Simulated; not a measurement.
# Zn4PtTe3, a composed functional: a self-consistent calculation at fixed positions

Program: an electronic-structure code (development build), plane waves with its own PAW datasets. The cell is a crystal's, with a point defect. It was generated, and needn't be a real material.

## Input

Lengths are in Å, energies in eV and positions fractional. Keys for the starting density, mixing and convergence are left out.

```yaml
crystal:
  lattice:
    - [-5.877997, -0.044017, 0.045686]
    - [-0.045686, 0.004992, 5.562122]
    - [-2.917825, 5.780034, 2.808896]
  atoms:
    - { symbol: Zn, position: [0.997135, 0.997968, 0.998593] }
    - { symbol: Zn, position: [0.508208, 0.488928, 0.995402] }
    - { symbol: Zn, position: [0.245664, 0.753855, 0.507678] }
    - { symbol: Zn, position: [0.773282, 0.244019, 0.491749] }
    - { symbol: Pt, position: [0.243547, 0.237018, 0.52324] }
    - { symbol: Te, position: [0.752676, 0.755878, 0.493868] }
    - { symbol: Te, position: [0.979324, 0.484613, 0.008786] }
    - { symbol: Te, position: [0.502771, 0.005773, 0.002433] }
kpoints:
  mp_grid: { grid: [4, 4, 3], shift: [0.5, 0.0, 0.0] }
magnetization:
  spin_polarized: false
scf:
  occupations: { method: cold, width: 0.0931 }
  lower_state_search: "off"
hamiltonian:
  pseudopotentials: { kind: paw }
  xc: { exchange: r2scan, correlation: pbesol }
basis:
  ecutwfc: 500
```

## Result

- Free energy: -46886.0997 eV per cell, -5860.7625 eV per atom (its zero depends on the PAW datasets)
- Energy extrapolated to zero smearing: -46886.0997 eV per cell
- Valence electrons: 114
- k-points at the start of the run: 24
- Spin: not polarised

Electrons near each atom are the smooth valence density's integral over a sphere (radii in Å: Zn 1.40, Pt 1.40, Te 1.40). The spheres may overlap, only waves up to 11 Å⁻¹ are summed, and the values aren't ionic charges.

| Atom | Electrons |
|---|---|
| Zn 1 | 11.03 |
| Zn 2 | 10.98 |
| Zn 3 | 10.94 |
| Zn 4 | 10.98 |
| Pt 5 | 16.83 |
| Te 6 | 14.12 |
| Te 7 | 14.14 |
| Te 8 | 14.13 |

Long-wave Fourier components of the smooth valence density, as its integral over the cell times exp(-iG·r), in electrons:

| h k l | d, Å | Re | Im |
|---|---|---|---|
| 0 0 1 | 5.799 | -1.91 | 1.18 |
| 1 0 0 | 5.274 | 2.57 | 0.46 |
| 1 0 1 | 5.211 | 1.08 | 3.99 |
| 0 1 1 | 5.019 | -0.62 | 0.05 |
| 0 1 0 | 5.011 | 2.45 | -4.34 |
| 1 1 1 | 4.072 | 2.17 | 0.16 |
| 1 -1 0 | 4.008 | 2.05 | -0.77 |
| 1 1 0 | 3.347 | -7.06 | -3.24 |
| 1 1 2 | 3.318 | -7.04 | 1.68 |
| 1 -1 -1 | 3.315 | -7.50 | -4.91 |
| 1 -1 1 | 3.279 | -6.91 | -0.03 |
| 1 0 -1 | 3.252 | -5.28 | 4.32 |
| 1 0 2 | 3.208 | -3.69 | -0.37 |
| 0 1 2 | 3.177 | -0.47 | -2.77 |

This state isn't known to be the ground state.
